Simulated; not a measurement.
# Sn2INi2, PBE: a self-consistent calculation at fixed positions

Program: an electronic-structure code (development build), plane waves with its own PAW datasets. The cell is a known structure type with other elements put in, at an estimated volume. It was generated, and needn't be a real material.

## Input

Lengths are in Å, energies in eV and positions fractional. Keys for the starting density, mixing and convergence are left out.

```yaml
crystal:
  lattice:
    - [0.0, 4.663503, 0.0]
    - [4.663503, 0.0, 0.0]
    - [2.331752, 2.331752, -5.333178]
  atoms:
    - { symbol: Sn, position: [0.375, 0.375, 0.25] }
    - { symbol: Sn, position: [0.625, 0.625, 0.75] }
    - { symbol: I, position: [0.0, 0.0, 0.0] }
    - { symbol: Ni, position: [0.75, 0.25, 0.5] }
    - { symbol: Ni, position: [0.25, 0.75, 0.5] }
kpoints:
  mp_grid: { grid: [4, 4, 4], shift: [0.0, 0.0, 0.0] }
magnetization:
  spin_polarized: false
scf:
  occupations: { method: fermi_dirac }
  lower_state_search: "off"
hamiltonian:
  pseudopotentials: { kind: paw }
  xc: pbe
basis:
  ecutwfc: 420
```

## Result

- Free energy: -31239.2974 eV per cell, -6247.8595 eV per atom (its zero depends on the PAW datasets)
- Energy extrapolated to zero smearing: -31239.2536 eV per cell
- Valence electrons: 81
- k-points at the start of the run: 13
- Spin: not polarised

Electrons near each atom are the smooth valence density's integral over a sphere (radii in Å: Sn 1.40, I 1.40, Ni 1.38). The spheres may overlap, only waves up to 11 Å⁻¹ are summed, and the values aren't ionic charges.

| Atom | Electrons |
|---|---|
| Sn 1 | 12.31 |
| Sn 2 | 12.31 |
| I 3 | 14.99 |
| Ni 4 | 17.31 |
| Ni 5 | 17.31 |

Long-wave Fourier components of the smooth valence density, as its integral over the cell times exp(-iG·r), in electrons:

| h k l | d, Å | Re | Im |
|---|---|---|---|
| 0 0 1 | 5.333 | -18.6 | 0.00 |
| 0 1 0 | 4.273 | -1.79 | 0.00 |
| 0 1 1 | 4.273 | -1.79 | 0.00 |
| 1 0 0 | 4.273 | -1.79 | 0.00 |
| 1 0 1 | 4.273 | -1.79 | 0.00 |
| 1 1 1 | 3.298 | 0.07 | 0.00 |
| 1 -1 0 | 3.298 | 0.07 | 0.00 |
| 0 1 2 | 2.827 | 20.4 | 0.00 |
| 0 1 -1 | 2.827 | 20.4 | 0.00 |
| 1 0 2 | 2.827 | 20.4 | 0.00 |
| 1 0 -1 | 2.827 | 20.4 | 0.00 |
| 1 1 0 | 2.805 | 35.8 | 0.00 |
| 1 1 2 | 2.805 | 35.8 | 0.00 |
| 1 -1 1 | 2.805 | 35.8 | 0.00 |

This state isn't known to be the ground state.
